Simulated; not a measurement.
# O8Cd4Sn2, r2SCAN: a self-consistent calculation at fixed positions

Program: an electronic-structure code (development build), plane waves with its own PAW datasets. The cell is strained, with displaced atoms. It was generated, and needn't be a real material.

## Input

Lengths are in Å, energies in eV and positions fractional. Keys for the starting density, mixing and convergence are left out.

```yaml
crystal:
  lattice:
    - [5.496869, 0.012098, -0.05169]
    - [0.02157, 9.820013, 0.009436]
    - [-0.029759, 0.003047, 3.132774]
  atoms:
    - { symbol: O, position: [0.373685, 0.297461, 0.979056] }
    - { symbol: O, position: [0.633286, 0.688334, 0.042087] }
    - { symbol: O, position: [0.865705, 0.186853, 0.998754] }
    - { symbol: O, position: [0.135377, 0.799752, 0.011118] }
    - { symbol: Cd, position: [0.038571, 0.316466, 0.518312] }
    - { symbol: Cd, position: [0.946271, 0.671642, 0.442864] }
    - { symbol: Cd, position: [0.566686, 0.18989, 0.507763] }
    - { symbol: Cd, position: [0.435535, 0.837161, 0.521178] }
    - { symbol: Sn, position: [0.99914, 0.011477, 0.009529] }
    - { symbol: Sn, position: [0.506458, 0.49132, 0.989801] }
    - { symbol: O, position: [0.224634, 0.053262, 0.450685] }
    - { symbol: O, position: [0.829445, 0.945298, 0.505825] }
    - { symbol: O, position: [0.732758, 0.457507, 0.455479] }
    - { symbol: O, position: [0.281116, 0.579009, 0.483043] }
kpoints:
  mp_grid: { grid: [4, 2, 6], shift: [0.0, 0.5, 0.5] }
magnetization:
  spin_polarized: false
scf:
  occupations: { method: gaussian, width: 0.03 }
  lower_state_search: "off"
hamiltonian:
  pseudopotentials: { kind: paw }
  xc: r2scan
basis:
  ecutwfc: 500
```

## Result

- Free energy: -49695.7985 eV per cell, -3549.6999 eV per atom (its zero depends on the PAW datasets)
- Energy extrapolated to zero smearing: -49695.7985 eV per cell
- Valence electrons: 156
- k-points at the start of the run: 24
- Spin: not polarised

Electrons near each atom are the smooth valence density's integral over a sphere (radii in Å: O 0.95, Cd 1.40, Sn 1.40). The spheres may overlap, only waves up to 11 Å⁻¹ are summed, and the values aren't ionic charges.

| Atom | Electrons |
|---|---|
| O 1 | 5.75 |
| O 2 | 5.72 |
| O 3 | 5.86 |
| O 4 | 5.71 |
| Cd 5 | 18.76 |
| Cd 6 | 18.96 |
| Cd 7 | 18.87 |
| Cd 8 | 18.64 |
| Sn 9 | 13.39 |
| Sn 10 | 12.75 |
| O 11 | 5.81 |
| O 12 | 5.84 |
| O 13 | 5.82 |
| O 14 | 5.70 |

Long-wave Fourier components of the smooth valence density, as the integral over the cell of the density times exp(-iG·r), in electrons:

| h k l | d, Å | Re | Im |
|---|---|---|---|
| 0 1 0 | 9.820 | 0.59 | -2.24 |
| 1 0 0 | 5.496 | 3.07 | 1.88 |
| 0 2 0 | 4.910 | -19.7 | -1.75 |
| 1 1 0 | 4.805 | 7.85 | -2.90 |
| 1 -1 0 | 4.787 | -0.57 | -4.07 |
| 1 2 0 | 3.670 | 13.8 | -4.58 |
| 1 -2 0 | 3.654 | -12.8 | 4.85 |
| 0 3 0 | 3.273 | 1.65 | 8.35 |
| 0 0 1 | 3.132 | -37.5 | -4.67 |
| 0 1 1 | 2.986 | 5.41 | 2.48 |
| 0 1 -1 | 2.982 | -6.58 | -2.41 |
| 1 3 0 | 2.818 | 53.4 | -5.48 |
| 1 -3 0 | 2.807 | 53.1 | 2.76 |
| 2 0 0 | 2.748 | 37.1 | 4.27 |

This state isn't known to be the ground state.
